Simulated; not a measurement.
# Ag2Si, PBE: a self-consistent calculation at fixed positions

Program: an electronic-structure code (development build), plane waves with its own PAW datasets. The cell is a known structure type with other elements put in, at an estimated volume. It was generated, and needn't be a real material.

## Input

Lengths are in Å, energies in eV and positions fractional. Keys for the starting density, mixing and convergence are left out.

```yaml
crystal:
  lattice:
    - [4.613753, 0.0, 0.0]
    - [-2.306877, 3.99563, 0.0]
    - [0.0, 0.0, 2.72042]
  atoms:
    - { symbol: Ag, position: [0.3333, 0.6667, 0.5] }
    - { symbol: Ag, position: [0.6666, 0.3333, 0.5] }
    - { symbol: Si, position: [0.0, 0.0, 0.0] }
kpoints:
  mp_grid: { grid: [5, 5, 7], shift: [0.0, 0.0, 0.0] }
magnetization:
  spin_polarized: false
scf:
  occupations: { method: fermi_dirac, width: 0.0687 }
  lower_state_search: "off"
hamiltonian:
  pseudopotentials: { kind: paw }
  xc: pbe
basis:
  ecutwfc: 420
```

## Result

- Free energy: -15815.6630 eV per cell, -5271.8877 eV per atom (its zero depends on the PAW datasets)
- Energy extrapolated to zero smearing: -15815.6528 eV per cell
- Valence electrons: 42
- k-points at the start of the run: 36
- Spin: not polarised

Electrons near each atom are the smooth valence density's integral over a sphere (radii in Å: Ag 1.40, Si 1.40). The spheres may overlap, only waves up to 11 Å⁻¹ are summed, and the values aren't ionic charges.

| Atom | Electrons |
|---|---|
| Ag 1 | 18.20 |
| Ag 2 | 18.20 |
| Si 3 | 3.02 |

Long-wave Fourier components of the smooth valence density, as its integral over the cell times exp(-iG·r), in electrons:

| h k l | d, Å | Re | Im |
|---|---|---|---|
| 0 1 0 | 3.996 | -13.0 | 0.00 |
| 1 0 0 | 3.996 | -13.0 | 0.00 |
| 1 -1 0 | 3.996 | -13.0 | 0.00 |
| 0 0 1 | 2.720 | -22.6 | 0.00 |
| 1 1 0 | 2.307 | 20.2 | 0.01 |
| 1 -2 0 | 2.307 | 20.2 | 0.01 |
| 2 -1 0 | 2.307 | 20.2 | 0.01 |
| 0 1 1 | 2.249 | 9.87 | 0.00 |
| 0 1 -1 | 2.249 | 9.87 | 0.00 |
| 1 0 1 | 2.249 | 9.87 | 0.00 |
| 1 0 -1 | 2.249 | 9.87 | 0.00 |
| 1 -1 1 | 2.249 | 9.87 | 0.00 |
| 1 -1 -1 | 2.249 | 9.87 | 0.00 |
| 0 2 0 | 1.998 | -8.32 | 0.00 |

This state isn't known to be the ground state.
